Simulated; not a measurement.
# CoOs2, PBE: a self-consistent calculation at fixed positions

Program: an electronic-structure code (development build), plane waves with its own PAW datasets. The cell is a known structure type with other elements put in, at an estimated volume. It was generated, and needn't be a real material.

## Input

Lengths are in Å, energies in eV and positions fractional. Keys for the starting density, mixing and convergence are left out.

```yaml
crystal:
  lattice:
    - [3.0541092, 0.0, 0.0]
    - [-1.5270546, 2.64493623, 0.0]
    - [0.0, 0.0, 4.8176242]
  atoms:
    - { symbol: Co, position: [0.0, 0.0, 0.5], spin: 3, spin_axis: [1.0, 0.0, 0.0] }
    - { symbol: Os, position: [0.6667, 0.3333, 0.2456], spin: 2, spin_axis: [-0.5, 0.86602, 0.0] }
    - { symbol: Os, position: [0.3333, 0.6667, 0.7544], spin: 2, spin_axis: [-0.49999, -0.86603, 0.0] }
kpoints:
  mp_grid: { grid: [7, 7, 4], shift: [0.0, 0.0, 0.5] }
magnetization:
  noncollinear: true
  spin_orbit: false
scf:
  occupations: { method: fermi_dirac }
hamiltonian:
  pseudopotentials: { kind: paw }
  xc: pbe
basis:
  ecutwfc: 420
```

## Result

- Free energy: -27888.5465 eV per cell, -9296.1822 eV per atom (its zero depends on the PAW datasets)
- Energy extrapolated to zero smearing: -27888.4535 eV per cell
- Valence electrons: 49
- k-points at the start of the run: 56
- Spin: spinor wavefunctions
- Total spin moment of the cell: about (0.7, 0.0, 0.0) μB

Electrons near each atom are the smooth valence density's integral over a sphere (radii in Å: Co 1.39, Os 1.40). The spheres may overlap, only waves up to 11 Å⁻¹ are summed, and the values aren't ionic charges. The spin moments are the program's own, under a smooth weight round each atom that overlaps its neighbours', so an atom can show some of a neighbour's spin and they needn't add up to the total.

| Atom | Electrons | Spin moment (x, y, z), μB |
|---|---|---|
| Co 1 | 19.52 | 0.34, 0.00, 0.00 |
| Os 2 | 15.39 | 0.18, 0.00, 0.00 |
| Os 3 | 15.39 | 0.18, 0.00, 0.00 |

Long-wave Fourier components of the smooth valence density, as its integral over the cell times exp(-iG·r), in electrons:

| h k l | d, Å | Re | Im |
|---|---|---|---|
| 0 0 1 | 4.818 | -14.3 | 0.00 |
| 0 1 0 | 2.645 | 3.93 | 0.00 |
| 1 0 0 | 2.645 | 3.93 | 0.00 |
| 1 -1 0 | 2.645 | 3.92 | 0.00 |
| 0 0 2 | 2.409 | -2.67 | 0.00 |
| 0 1 1 | 2.318 | -22.2 | 0.00 |
| 0 1 -1 | 2.318 | 0.43 | 0.00 |
| 1 0 1 | 2.318 | 0.43 | 0.00 |
| 1 0 -1 | 2.318 | -22.2 | 0.00 |
| 1 -1 1 | 2.318 | -22.2 | 0.00 |
| 1 -1 -1 | 2.318 | 0.43 | 0.00 |
| 0 1 2 | 1.781 | 12.2 | 0.00 |
| 0 1 -2 | 1.781 | 12.9 | 0.00 |
| 1 0 2 | 1.781 | 12.9 | 0.00 |

This state isn't known to be the ground state.
